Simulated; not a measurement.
# Ir4Y2Si4, a composed functional: a self-consistent calculation at fixed positions

Program: an electronic-structure code (development build), plane waves with its own PAW datasets. The cell matches entry 1518050 of the Crystallography Open Database, at 1.030 times its volume per atom.

## Input

Lengths are in Å, energies in eV and positions fractional. Keys for the starting density, mixing and convergence are left out.

```yaml
crystal:
  lattice:
    - [4.112187, 0.0, 0.0]
    - [0.0, 4.112187, 0.0]
    - [0.0, 0.0, 9.815928]
  atoms:
    - { symbol: Ir, position: [0.75, 0.25, 0.0] }
    - { symbol: Ir, position: [0.25, 0.75, 0.0] }
    - { symbol: Ir, position: [0.25, 0.25, 0.626] }
    - { symbol: Ir, position: [0.75, 0.75, 0.374] }
    - { symbol: "Y", position: [0.25, 0.25, 0.252] }
    - { symbol: "Y", position: [0.75, 0.75, 0.748] }
    - { symbol: Si, position: [0.75, 0.25, 0.5] }
    - { symbol: Si, position: [0.25, 0.75, 0.5] }
    - { symbol: Si, position: [0.25, 0.25, 0.867] }
    - { symbol: Si, position: [0.75, 0.75, 0.133] }
kpoints:
  mp_grid: { grid: [5, 5, 2], shift: [0.0, 0.0, 0.0] }
magnetization:
  spin_polarized: false
scf:
  occupations: { method: fermi_dirac, width: 0.0127 }
  lower_state_search: "off"
hamiltonian:
  pseudopotentials: { kind: paw }
  xc: { exchange: { pbe: 0.32, slater: 0.68 }, correlation: lda }
basis:
  ecutwfc: 420
```

## Result

- Free energy: -57199.5625 eV per cell, -5719.9562 eV per atom (its zero depends on the PAW datasets)
- Energy extrapolated to zero smearing: -57199.5586 eV per cell
- Valence electrons: 106
- k-points at the start of the run: 12
- Spin: not polarised

Electrons near each atom are the smooth valence density's integral over a sphere (radii in Å: Ir 1.40, Y 1.40, Si 1.40). The spheres may overlap, only waves up to 11 Å⁻¹ are summed, and the values aren't ionic charges.

| Atom | Electrons |
|---|---|
| Ir 1 | 16.23 |
| Ir 2 | 16.23 |
| Ir 3 | 16.46 |
| Ir 4 | 16.46 |
| Y 5 | 8.90 |
| Y 6 | 8.90 |
| Si 7 | 3.95 |
| Si 8 | 3.95 |
| Si 9 | 4.06 |
| Si 10 | 4.06 |

Long-wave Fourier components of the smooth valence density, as its integral over the cell times exp(-iG·r), in electrons:

| h k l | d, Å | Re | Im |
|---|---|---|---|
| 0 0 1 | 9.816 | 6.98 | 0.00 |
| 0 0 2 | 4.908 | 15.7 | 0.00 |
| 0 1 1 | 3.793 | 6.68 | 0.00 |
| 0 1 -1 | 3.793 | -6.68 | 0.00 |
| 1 0 1 | 3.793 | 6.68 | 0.00 |
| 1 0 -1 | 3.793 | -6.68 | 0.00 |
| 0 0 3 | 3.272 | 32.8 | 0.00 |
| 0 1 2 | 3.152 | -18.2 | 0.00 |
| 0 1 -2 | 3.152 | 18.2 | 0.00 |
| 1 0 2 | 3.152 | -18.2 | 0.00 |
| 1 0 -2 | 3.152 | 18.2 | 0.00 |
| 1 1 0 | 2.908 | -10.1 | 0.00 |
| 1 -1 0 | 2.908 | 10.1 | 0.00 |
| 1 1 1 | 2.788 | 28.7 | 0.00 |

This state isn't known to be the ground state.
